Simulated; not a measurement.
# Hg2Cl8PdRb2, a composed functional: a self-consistent calculation at fixed positions

Program: an electronic-structure code (development build), plane waves with its own PAW datasets. The cell is a slab in vacuum. It was generated, and needn't be a real material.

## Input

Lengths are in Å, energies in eV and positions fractional. Keys for the starting density, mixing and convergence are left out.

```yaml
crystal:
  lattice:
    - [6.814061, 0.0, 0.0]
    - [2.764155, -9.3259, 0.0]
    - [0.0, 0.0, 18.662269]
  atoms:
    - { symbol: Hg, position: [0.492406, 0.688836, 0.276491] }
    - { symbol: Hg, position: [0.133976, 0.443728, 0.203892] }
    - { symbol: Cl, position: [0.202154, 0.770774, 0.208992] }
    - { symbol: Cl, position: [0.444283, 0.38853, 0.263814] }
    - { symbol: Cl, position: [0.977914, 0.873846, 0.031031] }
    - { symbol: Cl, position: [0.004236, 0.234399, 0.26829] }
    - { symbol: Cl, position: [0.285051, 0.167711, 0.125497] }
    - { symbol: Cl, position: [0.662119, 0.93925, 0.203666] }
    - { symbol: Pd, position: [0.339127, 0.078486, 0.222276] }
    - { symbol: Rb, position: [0.407786, 0.865996, 0.033639] }
    - { symbol: Rb, position: [0.78764, 0.218744, 0.126027] }
    - { symbol: Cl, position: [0.361209, 0.513859, 0.042727] }
    - { symbol: Cl, position: [0.840277, 0.531669, 0.13522] }
kpoints:
  mp_grid: { grid: [3, 2, 1], shift: [0.0, 0.5, 0.0] }
magnetization:
  spin_polarized: false
scf:
  occupations: { method: fermi_dirac }
  lower_state_search: "off"
hamiltonian:
  pseudopotentials: { kind: paw }
  xc: { exchange: pbe, correlation: pbe }
basis:
  ecutwfc: 420
```

## Result

- Free energy: -49778.2178 eV per cell, -3829.0937 eV per atom (its zero depends on the PAW datasets)
- Energy extrapolated to zero smearing: -49778.0761 eV per cell
- Valence electrons: 132
- k-points at the start of the run: 3
- Spin: not polarised

Electrons near each atom are the smooth valence density's integral over a sphere (radii in Å: Hg 1.40, Cl 1.28, Pd 1.40, Rb 1.40). The spheres may overlap, only waves up to 11 Å⁻¹ are summed, and the values aren't ionic charges.

| Atom | Electrons |
|---|---|
| Hg 1 | 18.46 |
| Hg 2 | 18.60 |
| Cl 3 | 6.19 |
| Cl 4 | 6.21 |
| Cl 5 | 6.11 |
| Cl 6 | 6.18 |
| Cl 7 | 6.52 |
| Cl 8 | 6.19 |
| Pd 9 | 17.54 |
| Rb 10 | 7.45 |
| Rb 11 | 7.46 |
| Cl 12 | 6.05 |
| Cl 13 | 6.20 |

Long-wave Fourier components of the smooth valence density, as its integral over the cell times exp(-iG·r), in electrons:

| h k l | d, Å | Re | Im |
|---|---|---|---|
| 0 0 1 | 18.662 | 45.4 | -104 |
| 0 0 2 | 9.331 | -55.3 | -44.5 |
| 0 1 0 | 9.326 | -5.50 | 0.07 |
| 0 1 1 | 8.342 | -1.93 | 7.63 |
| 0 1 -1 | 8.342 | 8.67 | -7.98 |
| 0 1 2 | 6.596 | -2.74 | 7.86 |
| 0 1 -2 | 6.596 | 21.3 | 10.1 |
| 1 0 0 | 6.533 | -15.5 | -32.2 |
| 1 1 0 | 6.250 | -13.2 | -15.8 |
| 0 0 3 | 6.221 | -17.6 | 35.7 |
| 1 0 1 | 6.166 | -23.9 | 4.66 |
| 1 0 -1 | 6.166 | 29.7 | -22.9 |
| 1 1 1 | 5.927 | -19.1 | 20.1 |
| 1 1 -1 | 5.927 | 12.6 | -14.0 |

This state isn't known to be the ground state.
